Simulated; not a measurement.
# C6N2Br2, PBE with spin-orbit coupling: a self-consistent calculation at fixed positions

Program: an electronic-structure code (development build), plane waves with its own PAW datasets. The cell matches entry 7155755 of the Crystallography Open Database, at 1.021 times its volume per atom.

## Input

Lengths are in Å, energies in eV and positions fractional. Keys for the starting density, mixing and convergence are left out.

```yaml
crystal:
  lattice:
    - [5.130153, 0.0, 0.0]
    - [0.0, 6.215994, 0.0]
    - [-0.624177, 0.0, 6.215037]
  atoms:
    - { symbol: C, position: [0.0347, 0.25, 0.7405] }
    - { symbol: C, position: [0.9653, 0.75, 0.2595] }
    - { symbol: C, position: [0.8902, 0.25, 0.8805] }
    - { symbol: C, position: [0.1098, 0.75, 0.1195] }
    - { symbol: C, position: [0.7189, 0.25, 0.039] }
    - { symbol: C, position: [0.2811, 0.75, 0.961] }
    - { symbol: "N", position: [0.5766, 0.25, 0.1721] }
    - { symbol: "N", position: [0.4234, 0.75, 0.8279] }
    - { symbol: Br, position: [0.24708, 0.25, 0.52785] }
    - { symbol: Br, position: [0.75292, 0.75, 0.47215] }
kpoints:
  mp_grid: { grid: [4, 3, 3], shift: [0.0, 0.0, 0.0] }
magnetization:
  noncollinear: true
  spin_orbit: true
scf:
  occupations: { method: cold, width: 0.0556 }
hamiltonian:
  pseudopotentials: { kind: paw_fr }
  xc: pbe
basis:
  ecutwfc: 420
```

## Result

- Free energy: -7832.9614 eV per cell, -783.2961 eV per atom (its zero depends on the PAW datasets)
- Energy extrapolated to zero smearing: -7832.9614 eV per cell
- Valence electrons: 48
- k-points at the start of the run: 14
- Spin: spinor wavefunctions, with every site's spin moment under 0.01 μB

Electrons near each atom are the smooth valence density's integral over a sphere (radii in Å: C 1.06, N 1.02, Br 1.40). The spheres may overlap, only waves up to 11 Å⁻¹ are summed, and the values aren't ionic charges.

| Atom | Electrons |
|---|---|
| C 1 | 4.44 |
| C 2 | 4.44 |
| C 3 | 4.72 |
| C 4 | 4.72 |
| C 5 | 4.97 |
| C 6 | 4.97 |
| N 7 | 5.25 |
| N 8 | 5.25 |
| Br 9 | 6.22 |
| Br 10 | 6.22 |

Long-wave Fourier components of the smooth valence density, as the integral over the cell of the density times exp(-iG·r), in electrons:

| h k l | d, Å | Re | Im |
|---|---|---|---|
| 0 0 1 | 6.215 | 4.61 | 0.00 |
| 1 0 0 | 5.104 | 2.57 | 0.00 |
| 0 1 1 | 4.395 | 3.00 | 0.00 |
| 0 1 -1 | 4.395 | -3.00 | 0.00 |
| 1 0 -1 | 4.153 | -6.43 | 0.00 |
| 1 1 0 | 3.945 | 3.48 | 0.00 |
| 1 -1 0 | 3.945 | -3.48 | 0.00 |
| 1 0 1 | 3.764 | 2.97 | 0.00 |
| 1 1 -1 | 3.453 | 1.69 | 0.00 |
| 1 -1 -1 | 3.453 | -1.69 | 0.00 |
| 1 1 1 | 3.220 | 27.6 | 0.00 |
| 1 -1 1 | 3.220 | -27.6 | 0.00 |
| 0 2 0 | 3.108 | -26.7 | 0.00 |
| 0 0 2 | 3.107 | 1.24 | 0.00 |

This state isn't known to be the ground state.
